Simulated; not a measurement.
# Ir2O4, a composed functional: a self-consistent calculation at fixed positions

Program: an electronic-structure code (development build), plane waves with its own PAW datasets. The cell is strained, with displaced atoms. It was generated, and needn't be a real material.

## Input

Lengths are in Å, energies in eV and positions fractional. Keys for the starting density, mixing and convergence are left out.

```yaml
crystal:
  lattice:
    - [4.332025, -0.01381, -0.007185]
    - [-0.01381, 4.377101, -0.004276]
    - [-0.005038, -0.002998, 3.061919]
  atoms:
    - { symbol: Ir, position: [0.054177, 0.01747, 0.983605] }
    - { symbol: Ir, position: [0.469795, 0.498233, 0.492467] }
    - { symbol: O, position: [0.260516, 0.29721, 0.133211] }
    - { symbol: O, position: [0.124285, 0.811864, 0.549391] }
    - { symbol: O, position: [0.668333, 0.752442, 0.9726] }
    - { symbol: O, position: [0.823144, 0.15955, 0.475749] }
kpoints:
  mp_grid: { grid: [4, 4, 6], shift: [0.0, 0.5, 0.0] }
magnetization:
  spin_polarized: false
scf:
  occupations: { method: methfessel_paxton, width: 0.2144 }
  lower_state_search: "off"
hamiltonian:
  pseudopotentials: { kind: paw }
  xc:
    exchange: { pbe: { weight: 1.0, kappa: 1.249, mu: 0.1645 } }
    correlation: pbe
basis:
  ecutwfc: 420
```

## Result

- Free energy: -25952.0686 eV per cell, -4325.3448 eV per atom (its zero depends on the PAW datasets)
- Energy extrapolated to zero smearing: -25952.0712 eV per cell
- Valence electrons: 58
- k-points at the start of the run: 48
- Spin: not polarised

Electrons near each atom are the smooth valence density's integral over a sphere (radii in Å: Ir 1.40, O 0.95). The spheres may overlap, only waves up to 11 Å⁻¹ are summed, and the values aren't ionic charges.

| Atom | Electrons |
|---|---|
| Ir 1 | 18.69 |
| Ir 2 | 16.90 |
| O 3 | 6.44 |
| O 4 | 6.13 |
| O 5 | 5.70 |
| O 6 | 5.82 |

Long-wave Fourier components of the smooth valence density, as its integral over the cell times exp(-iG·r), in electrons:

| h k l | d, Å | Re | Im |
|---|---|---|---|
| 0 1 0 | 4.377 | 3.17 | -0.83 |
| 1 0 0 | 4.332 | 2.44 | -6.17 |
| 1 -1 0 | 3.089 | 23.7 | 2.54 |
| 1 1 0 | 3.069 | 19.3 | -0.71 |
| 0 0 1 | 3.062 | -1.37 | -1.29 |
| 0 1 -1 | 2.511 | 16.8 | -1.79 |
| 0 1 1 | 2.507 | 7.18 | 2.55 |
| 1 0 -1 | 2.504 | 11.0 | -2.87 |
| 1 0 1 | 2.497 | 7.30 | 0.33 |
| 0 2 0 | 2.188 | 3.30 | 0.03 |
| 1 -1 -1 | 2.176 | 5.92 | 1.31 |
| 1 -1 1 | 2.174 | 9.62 | -2.15 |
| 1 1 -1 | 2.172 | -12.9 | -9.21 |
| 2 0 0 | 2.166 | 4.23 | -4.72 |

This state isn't known to be the ground state.
